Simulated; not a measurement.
# F18Cd3Pd3, a composed functional +U: a self-consistent calculation at fixed positions

Program: an electronic-structure code (development build), plane waves with its own PAW datasets. The cell is a slab in vacuum. It was generated, and needn't be a real material.

## Input

Lengths are in Å, energies in eV and positions fractional. Keys for the starting density, mixing and convergence are left out.

```yaml
crystal:
  lattice:
    - [5.556709, 0.0, 0.0]
    - [-2.449843, -4.625124, 0.0]
    - [0.0, 0.0, 29.0456889]
  atoms:
    - { symbol: F, position: [0.573751, 0.567006, 0.39152874] }
    - { symbol: F, position: [0.333578, 0.997392, 0.53750795] }
    - { symbol: F, position: [0.101425, 0.420001, 0.68557517] }
    - { symbol: F, position: [0.64995, 0.095261, 0.34128468] }
    - { symbol: F, position: [0.404128, 0.526746, 0.48728914] }
    - { symbol: F, position: [0.184421, 0.964013, 0.63478691] }
    - { symbol: F, position: [0.730788, 0.614024, 0.2926424] }
    - { symbol: F, position: [0.490169, 0.043691, 0.4399251] }
    - { symbol: F, position: [0.264256, 0.482546, 0.58683377] }
    - { symbol: F, position: [0.025956, 0.138926, 0.4151944] }
    - { symbol: F, position: [0.802423, 0.578895, 0.5609866] }
    - { symbol: F, position: [0.561384, 0.009798, 0.7073576] }
    - { symbol: F, position: [0.186177, 0.17876, 0.31689715] }
    - { symbol: F, position: [0.95345, 0.624817, 0.4620694] }
    - { symbol: F, position: [0.714325, 0.045149, 0.6101946] }
    - { symbol: F, position: [0.115191, 0.67693, 0.36690931] }
    - { symbol: F, position: [0.864029, 0.094756, 0.51325975] }
    - { symbol: F, position: [0.636787, 0.519481, 0.65947553] }
    - { symbol: Cd, position: [0.421043, 0.64698, 0.32922042] }
    - { symbol: Cd, position: [0.183158, 0.070224, 0.47511455] }
    - { symbol: Cd, position: [0.952812, 0.506338, 0.62393824] }
    - { symbol: Pd, position: [0.800141, 0.354198, 0.40323767], spin: 1.0 }
    - { symbol: Pd, position: [0.567657, 0.790941, 0.54962083], spin: 1.0 }
    - { symbol: Pd, position: [0.321644, 0.2158, 0.69597221], spin: 1.0 }
kpoints:
  mp_grid: { grid: [4, 4, 1], shift: [0.0, 0.5, 0.0] }
magnetization:
  spin_polarized: true
scf:
  occupations: { method: fermi_dirac }
hamiltonian:
  pseudopotentials: { kind: paw }
  xc: { exchange: b88, correlation: pbe }
  hubbard: { sites: [{ species: Pd, l: d, u_eff: 2.72 }], projectors: atomic }
efield:
  axis: 3
  dipole_correction: true
basis:
  ecutwfc: 420
```

## Result

- Free energy: -60345.4788 eV per cell, -2514.3950 eV per atom (its zero depends on the PAW datasets)
- Energy extrapolated to zero smearing: -60345.3992 eV per cell
- Valence electrons: 240
- k-points at the start of the run: 8
- Spin: collinear

Electrons near each atom are the smooth valence density's integral over a sphere (radii in Å: F 0.96, Cd 1.40, Pd 1.40). The spheres may overlap, only waves up to 11 Å⁻¹ are summed, and the values aren't ionic charges. The spin moments are the program's own, from other spheres that don't overlap.

| Atom | Electrons | Spin moment, μB |
|---|---|---|
| F 1 | 6.64 | 0.00 |
| F 2 | 6.63 | 0.00 |
| F 3 | 6.68 | 0.00 |
| F 4 | 6.59 | 0.05 |
| F 5 | 6.60 | 0.00 |
| F 6 | 6.61 | 0.18 |
| F 7 | 6.52 | 0.38 |
| F 8 | 6.66 | 0.00 |
| F 9 | 6.66 | 0.00 |
| F 10 | 6.65 | 0.00 |
| F 11 | 6.62 | 0.01 |
| F 12 | 6.56 | -0.03 |
| F 13 | 6.48 | 0.45 |
| F 14 | 6.62 | 0.00 |
| F 15 | 6.60 | 0.00 |
| F 16 | 6.63 | 0.03 |
| F 17 | 6.66 | 0.00 |
| F 18 | 6.66 | 0.12 |
| Cd 19 | 18.75 | 0.08 |
| Cd 20 | 18.97 | 0.00 |
| Cd 21 | 18.91 | 0.01 |
| Pd 22 | 17.05 | -0.01 |
| Pd 23 | 17.11 | 0.00 |
| Pd 24 | 16.97 | 0.54 |

Long-wave Fourier components of the smooth valence density, as its integral over the cell times exp(-iG·r), in electrons:

| h k l | d, Å | Re | Im |
|---|---|---|---|
| 0 0 1 | 29.046 | -170 | 5.81 |
| 0 0 2 | 14.523 | 31.6 | -2.04 |
| 0 0 3 | 9.682 | 49.1 | -5.64 |
| 0 0 4 | 7.261 | -29.9 | 5.54 |
| 0 0 5 | 5.809 | -20.5 | 1.05 |
| 1 0 0 | 4.910 | -10.7 | -7.56 |
| 1 0 1 | 4.842 | 9.52 | 8.40 |
| 1 0 -1 | 4.842 | -7.47 | -4.56 |
| 0 0 6 | 4.841 | 27.2 | -1.61 |
| 1 0 2 | 4.652 | 10.1 | -1.87 |
| 1 0 -2 | 4.652 | 15.8 | 13.7 |
| 0 1 0 | 4.625 | -12.9 | -7.00 |
| 1 -1 0 | 4.613 | -0.58 | 0.03 |
| 0 1 1 | 4.568 | 17.9 | 6.67 |

This state isn't known to be the ground state.
